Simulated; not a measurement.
# AlK4Sb2, r2SCAN: a self-consistent calculation at fixed positions

Program: an electronic-structure code (development build), plane waves with its own PAW datasets. The cell is a known structure type with other elements put in, at an estimated volume. It was generated, and needn't be a real material.

## Input

Lengths are in Å, energies in eV and positions fractional. Keys for the starting density, mixing and convergence are left out.

```yaml
crystal:
  lattice:
    - [2.933579, 5.081107, 0.0]
    - [-2.933579, 5.081107, 0.0]
    - [0.0, -3.387401, 8.882277]
  atoms:
    - { symbol: Al, position: [0.0, 0.0, 0.0] }
    - { symbol: K, position: [0.37615, 0.37615, 0.12845] }
    - { symbol: K, position: [0.62385, 0.62385, 0.87155] }
    - { symbol: Sb, position: [0.07985, 0.07985, 0.23955] }
    - { symbol: Sb, position: [0.92015, 0.92015, 0.76045] }
    - { symbol: K, position: [0.20833, 0.20833, 0.62499] }
    - { symbol: K, position: [0.79167, 0.79167, 0.37501] }
kpoints:
  mp_grid: { grid: [4, 4, 2], shift: [0.5, 0.5, 0.5] }
magnetization:
  spin_polarized: false
scf:
  occupations: { method: gaussian, width: 0.0438 }
  lower_state_search: "off"
hamiltonian:
  pseudopotentials: { kind: paw }
  xc: r2scan
basis:
  ecutwfc: 500
```

## Result

- Free energy: -19708.9215 eV per cell, -2815.5602 eV per atom (its zero depends on the PAW datasets)
- Energy extrapolated to zero smearing: -19708.9188 eV per cell
- Valence electrons: 69
- k-points at the start of the run: 10
- Spin: not polarised

Electrons near each atom are the smooth valence density's integral over a sphere (radii in Å: Al 1.40, K 1.40, Sb 1.40). The spheres may overlap, only waves up to 11 Å⁻¹ are summed, and the values aren't ionic charges.

| Atom | Electrons |
|---|---|
| Al 1 | 2.90 |
| K 2 | 7.85 |
| K 3 | 7.85 |
| Sb 4 | 13.43 |
| Sb 5 | 13.43 |
| K 6 | 7.84 |
| K 7 | 7.84 |

Long-wave Fourier components of the smooth valence density, as its integral over the cell times exp(-iG·r), in electrons:

| h k l | d, Å | Re | Im |
|---|---|---|---|
| 0 0 1 | 8.882 | 4.05 | 0.00 |
| 0 1 0 | 4.991 | 16.9 | 0.00 |
| 1 0 0 | 4.991 | 16.9 | 0.00 |
| 1 1 -1 | 4.991 | 16.9 | 0.00 |
| 0 1 -1 | 4.748 | 3.03 | 0.00 |
| 1 0 -1 | 4.748 | 3.03 | 0.00 |
| 1 1 0 | 4.748 | 3.03 | 0.00 |
| 0 0 2 | 4.441 | -22.3 | 0.00 |
| 0 1 1 | 4.040 | -14.4 | 0.00 |
| 1 1 -2 | 4.040 | -14.3 | 0.00 |
| 1 0 1 | 4.040 | -14.4 | 0.00 |
| 0 1 -2 | 3.678 | 4.14 | 0.00 |
| 1 0 -2 | 3.678 | 4.14 | 0.00 |
| 1 1 1 | 3.678 | 4.13 | 0.00 |

This state isn't known to be the ground state.
